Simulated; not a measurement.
# Cl2B2N2H9Be, PBE: a self-consistent calculation at fixed positions

Program: an electronic-structure code (development build), plane waves with its own PAW datasets. The cell is a crystal's, with a point defect. It was generated, and needn't be a real material.

## Input

Lengths are in Å, energies in eV and positions fractional. Keys for the starting density, mixing and convergence are left out.

```yaml
crystal:
  lattice:
    - [3.364682, 2.908064, -0.06598]
    - [3.416937, -2.967199, -0.328809]
    - [0.488347, -0.367921, -8.268862]
  atoms:
    - { symbol: Cl, position: [0.644333, 0.329348, 0.145289] }
    - { symbol: Cl, position: [0.331955, 0.671385, 0.649958] }
    - { symbol: B, position: [0.867962, 0.095129, 0.996337] }
    - { symbol: B, position: [0.166381, 0.842245, 0.478963] }
    - { symbol: "N", position: [0.118406, 0.914461, 0.035665] }
    - { symbol: "N", position: [0.887846, 0.125068, 0.542845] }
    - { symbol: H, position: [0.980432, 0.284227, 0.910872] }
    - { symbol: Be, position: [0.019964, 0.686449, 0.416595] }
    - { symbol: H, position: [0.68106, 0.02474, 0.911969] }
    - { symbol: H, position: [0.29552, 0.9603, 0.407869] }
    - { symbol: H, position: [0.222454, 0.790128, 0.949394] }
    - { symbol: H, position: [0.782453, 0.217184, 0.449036] }
    - { symbol: H, position: [0.014453, 0.756954, 0.106453] }
    - { symbol: H, position: [0.993836, 0.24676, 0.606938] }
    - { symbol: H, position: [0.231001, 0.986918, 0.106682] }
    - { symbol: H, position: [0.741807, 0.000353, 0.618294] }
kpoints:
  mp_grid: { grid: [4, 4, 3], shift: [0.5, 0.0, 0.0] }
magnetization:
  spin_polarized: false
scf:
  occupations: { method: fermi_dirac }
  lower_state_search: "off"
hamiltonian:
  pseudopotentials: { kind: paw }
  xc: pbe
basis:
  ecutwfc: 420
```

## Result

- Free energy: -3466.1122 eV per cell, -216.6320 eV per atom (its zero depends on the PAW datasets)
- Energy extrapolated to zero smearing: -3466.0563 eV per cell
- Valence electrons: 41
- k-points at the start of the run: 24
- Spin: not polarised

Electrons near each atom are the smooth valence density's integral over a sphere (radii in Å: Cl 1.28, B 1.15, N 1.02, H 0.66, Be 1.31). The spheres may overlap, only waves up to 11 Å⁻¹ are summed, and the values aren't ionic charges.

| Atom | Electrons |
|---|---|
| Cl 1 | 6.29 |
| Cl 2 | 6.52 |
| B 3 | 4.47 |
| B 4 | 4.43 |
| N 5 | 5.97 |
| N 6 | 5.58 |
| H 7 | 0.83 |
| Be 8 | 2.70 |
| H 9 | 0.80 |
| H 10 | 0.99 |
| H 11 | 0.90 |
| H 12 | 1.13 |
| H 13 | 0.98 |
| H 14 | 0.99 |
| H 15 | 1.18 |
| H 16 | 0.89 |

Long-wave Fourier components of the smooth valence density, as its integral over the cell times exp(-iG·r), in electrons:

| h k l | d, Å | Re | Im |
|---|---|---|---|
| 0 0 1 | 8.203 | -0.39 | -0.30 |
| 0 1 0 | 4.445 | 7.42 | 0.09 |
| 1 0 0 | 4.402 | 6.21 | -0.89 |
| 0 1 1 | 4.165 | -2.43 | -2.69 |
| 0 0 2 | 4.101 | 11.6 | -11.0 |
| 1 0 1 | 3.894 | 2.72 | 2.19 |
| 1 0 -1 | 3.863 | -3.41 | 1.49 |
| 0 1 -1 | 3.693 | 4.48 | -2.17 |
| 1 1 0 | 3.373 | 19.6 | -0.34 |
| 1 1 1 | 3.255 | 0.21 | 0.30 |
| 0 1 2 | 3.255 | 8.36 | 1.10 |
| 1 0 2 | 3.015 | 8.31 | 1.16 |
| 1 1 -1 | 3.000 | -0.47 | 0.49 |
| 1 0 -2 | 2.986 | 7.90 | -1.64 |

This state isn't known to be the ground state.
